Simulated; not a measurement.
# O2FH, PBE: a self-consistent calculation at fixed positions

Program: an electronic-structure code (development build), plane waves with its own PAW datasets. The system is an isolated atom, molecule or cluster in a periodic box.

## Input

Lengths are in Å, energies in eV and positions fractional. Keys for the starting density, mixing and convergence are left out.

```yaml
crystal:
  lattice:
    - [9.938667, 0.0, 0.0]
    - [0.0, 10.241321, 0.0]
    - [0.0, 0.0, 9.270007]
  atoms:
    - { symbol: O, position: [0.548398334, 0.495823629, 0.545597915], spin: 0.3333 }
    - { symbol: O, position: [0.415859822, 0.491878116, 0.518267741], spin: 0.3333 }
    - { symbol: F, position: [0.605205336, 0.420361949, 0.454402085], spin: 0.3333 }
    - { symbol: H, position: [0.394794664, 0.579638051, 0.496662626] }
kpoints:
  mp_grid: { grid: [1, 1, 1], shift: [0.0, 0.0, 0.0] }
magnetization:
  spin_polarized: true
scf:
  occupations: { method: fermi_dirac, width: 0.0178 }
hamiltonian:
  pseudopotentials: { kind: paw }
  xc: pbe
basis:
  ecutwfc: 420
total_charge: 1
```

## Result

- Free energy: -1942.6650 eV per cell, -485.6662 eV per atom (its zero depends on the PAW datasets)
- Energy extrapolated to zero smearing: -1942.6650 eV per cell
- Valence electrons: 19
- k-points at the start of the run: 1
- Spin: collinear
- Total spin moment of the cell: about 1.0 μB

Electrons near each atom are the smooth valence density's integral over a sphere (radii in Å: O 0.95, F 0.96, H 0.66). The spheres may overlap, only waves up to 11 Å⁻¹ are summed, and the values aren't ionic charges. The spin moments are the program's own, from other spheres that don't overlap.

| Atom | Electrons | Spin moment, μB |
|---|---|---|
| O 1 | 5.95 | 0.33 |
| O 2 | 5.89 | 0.09 |
| F 3 | 6.80 | 0.16 |
| H 4 | 1.07 | 0.01 |

Long-wave Fourier components of the smooth valence density, as its integral over the cell times exp(-iG·r), in electrons:

| h k l | d, Å | Re | Im |
|---|---|---|---|
| 0 1 0 | 10.241 | -17.6 | -3.34 |
| 1 0 0 | 9.939 | -15.9 | 2.42 |
| 0 0 1 | 9.270 | -17.8 | 0.33 |
| 1 1 0 | 7.132 | 16.7 | 0.68 |
| 1 -1 0 | 7.132 | 12.9 | -4.54 |
| 0 1 1 | 6.873 | 15.7 | 2.58 |
| 0 1 -1 | 6.873 | 17.3 | 3.64 |
| 1 0 1 | 6.779 | 15.9 | -2.69 |
| 1 0 -1 | 6.779 | 14.0 | -1.64 |
| 1 1 1 | 5.653 | -15.9 | -0.56 |
| 1 1 -1 | 5.653 | -15.5 | -0.88 |
| 1 -1 1 | 5.653 | -13.5 | 5.33 |
| 1 -1 -1 | 5.653 | -10.7 | 2.94 |
| 0 2 0 | 5.121 | 13.9 | 5.53 |

This state isn't known to be the ground state.
